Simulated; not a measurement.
# Os4F12, r2SCAN: a self-consistent calculation at fixed positions

Program: an electronic-structure code (development build), plane waves with its own PAW datasets. The cell is a known structure type with other elements put in, at an estimated volume. It was generated, and needn't be a real material.

## Input

Lengths are in Å, energies in eV and positions fractional. Keys for the starting density, mixing and convergence are left out.

```yaml
crystal:
  lattice:
    - [5.158776, 0.0, 0.0]
    - [0.0, 5.158776, 0.0]
    - [0.0, 0.0, 5.158776]
  atoms:
    - { symbol: Os, position: [0.737, 0.737, 0.737] }
    - { symbol: Os, position: [0.737, 0.263, 0.263] }
    - { symbol: Os, position: [0.263, 0.263, 0.737] }
    - { symbol: Os, position: [0.263, 0.737, 0.263] }
    - { symbol: F, position: [0.25, 0.25, 0.25] }
    - { symbol: F, position: [0.25, 0.75, 0.75] }
    - { symbol: F, position: [0.75, 0.75, 0.25] }
    - { symbol: F, position: [0.75, 0.25, 0.75] }
    - { symbol: F, position: [0.0, 0.0, 0.0] }
    - { symbol: F, position: [0.5, 0.5, 0.5] }
    - { symbol: F, position: [0.0, 0.5, 0.5] }
    - { symbol: F, position: [0.5, 0.0, 0.5] }
    - { symbol: F, position: [0.5, 0.5, 0.0] }
    - { symbol: F, position: [0.5, 0.0, 0.0] }
    - { symbol: F, position: [0.0, 0.5, 0.0] }
    - { symbol: F, position: [0.0, 0.0, 0.5] }
kpoints:
  mp_grid: { grid: [4, 4, 4], shift: [0.5, 0.5, 0.5] }
magnetization:
  spin_polarized: false
scf:
  occupations: { method: fermi_dirac }
  lower_state_search: "off"
hamiltonian:
  pseudopotentials: { kind: paw }
  xc: r2scan
basis:
  ecutwfc: 500
```

## Result

- Free energy: -55274.5365 eV per cell, -3454.6585 eV per atom (its zero depends on the PAW datasets)
- Energy extrapolated to zero smearing: -55274.2431 eV per cell
- Valence electrons: 148
- k-points at the start of the run: 4
- Spin: not polarised

Electrons near each atom are the smooth valence density's integral over a sphere (radii in Å: Os 1.40, F 0.96). The spheres may overlap, only waves up to 11 Å⁻¹ are summed, and the values aren't ionic charges.

| Atom | Electrons |
|---|---|
| Os 1 | 14.37 |
| Os 2 | 14.37 |
| Os 3 | 14.37 |
| Os 4 | 14.37 |
| F 5 | 6.81 |
| F 6 | 6.81 |
| F 7 | 6.81 |
| F 8 | 6.81 |
| F 9 | 6.69 |
| F 10 | 6.82 |
| F 11 | 6.76 |
| F 12 | 6.76 |
| F 13 | 6.76 |
| F 14 | 6.72 |
| F 15 | 6.72 |
| F 16 | 6.72 |

Long-wave Fourier components of the smooth valence density, as its integral over the cell times exp(-iG·r), in electrons:

| h k l | d, Å | Re | Im |
|---|---|---|---|
| 0 0 1 | 5.159 | -4.05 | 0.00 |
| 0 1 0 | 5.159 | -4.05 | 0.00 |
| 1 0 0 | 5.159 | -4.05 | 0.00 |
| 0 1 1 | 3.648 | 0.28 | 0.00 |
| 0 1 -1 | 3.648 | 0.28 | 0.00 |
| 1 0 1 | 3.648 | 0.28 | 0.00 |
| 1 0 -1 | 3.648 | 0.28 | 0.00 |
| 1 1 0 | 3.648 | 0.28 | 0.00 |
| 1 -1 0 | 3.648 | 0.28 | 0.00 |
| 1 1 1 | 2.978 | -0.03 | -13.1 |
| 1 1 -1 | 2.978 | -0.03 | 13.1 |
| 1 -1 1 | 2.978 | -0.03 | 13.1 |
| 1 -1 -1 | 2.978 | -0.03 | -13.1 |
| 0 0 2 | 2.579 | -11.1 | 0.00 |

This state isn't known to be the ground state.
